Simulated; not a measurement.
# IrNa4P2, r2SCAN: a self-consistent calculation at fixed positions

Program: an electronic-structure code (development build), plane waves with its own PAW datasets. The cell is a known structure type with other elements put in, at an estimated volume. It was generated, and needn't be a real material.

## Input

Lengths are in Å, energies in eV and positions fractional. Keys for the starting density, mixing and convergence are left out.

```yaml
crystal:
  lattice:
    - [2.760507, 4.781338, 0.0]
    - [-2.760507, 4.781338, 0.0]
    - [-2.760507, 1.593776, 8.741365]
  atoms:
    - { symbol: Ir, position: [0.0, 0.0, 0.0] }
    - { symbol: Na, position: [0.3921, 0.2158, 0.1763] }
    - { symbol: Na, position: [0.6079, 0.7842, 0.8237] }
    - { symbol: P, position: [0.0884, 0.8232, 0.2652] }
    - { symbol: P, position: [0.9116, 0.1768, 0.7348] }
    - { symbol: Na, position: [0.208, 0.584, 0.624] }
    - { symbol: Na, position: [0.792, 0.416, 0.376] }
kpoints:
  mp_grid: { grid: [4, 4, 2], shift: [0.0, 0.5, 0.5] }
magnetization:
  spin_polarized: false
scf:
  occupations: { method: fermi_dirac }
  lower_state_search: "off"
hamiltonian:
  pseudopotentials: { kind: paw }
  xc: r2scan
basis:
  ecutwfc: 500
```

## Result

- Free energy: -19422.2231 eV per cell, -2774.6033 eV per atom (its zero depends on the PAW datasets)
- Energy extrapolated to zero smearing: -19422.1556 eV per cell
- Valence electrons: 63
- k-points at the start of the run: 10
- Spin: not polarised

Electrons near each atom are the smooth valence density's integral over a sphere (radii in Å: Ir 1.40, Na 1.40, P 1.39). The spheres may overlap, only waves up to 11 Å⁻¹ are summed, and the values aren't ionic charges.

| Atom | Electrons |
|---|---|
| Ir 1 | 15.79 |
| Na 2 | 8.14 |
| Na 3 | 8.14 |
| P 4 | 4.38 |
| P 5 | 4.38 |
| Na 6 | 8.14 |
| Na 7 | 8.14 |

Long-wave Fourier components of the smooth valence density, as its integral over the cell times exp(-iG·r), in electrons:

| h k l | d, Å | Re | Im |
|---|---|---|---|
| 0 0 1 | 8.741 | 10.7 | 0.00 |
| 1 0 0 | 4.704 | 11.5 | 0.00 |
| 1 1 0 | 4.704 | 11.5 | 0.00 |
| 0 1 1 | 4.704 | 11.5 | 0.00 |
| 1 0 -1 | 4.492 | 6.33 | 0.00 |
| 1 1 1 | 4.492 | 6.33 | 0.00 |
| 0 1 0 | 4.492 | 6.34 | 0.00 |
| 0 0 2 | 4.371 | -1.79 | 0.00 |
| 1 0 1 | 3.863 | 2.68 | 0.00 |
| 1 1 -1 | 3.863 | 2.68 | 0.00 |
| 0 1 2 | 3.863 | 2.68 | 0.00 |
| 1 0 -2 | 3.533 | 34.2 | 0.00 |
| 1 1 2 | 3.533 | 34.2 | 0.00 |
| 0 1 -1 | 3.533 | 34.2 | 0.00 |

This state isn't known to be the ground state.
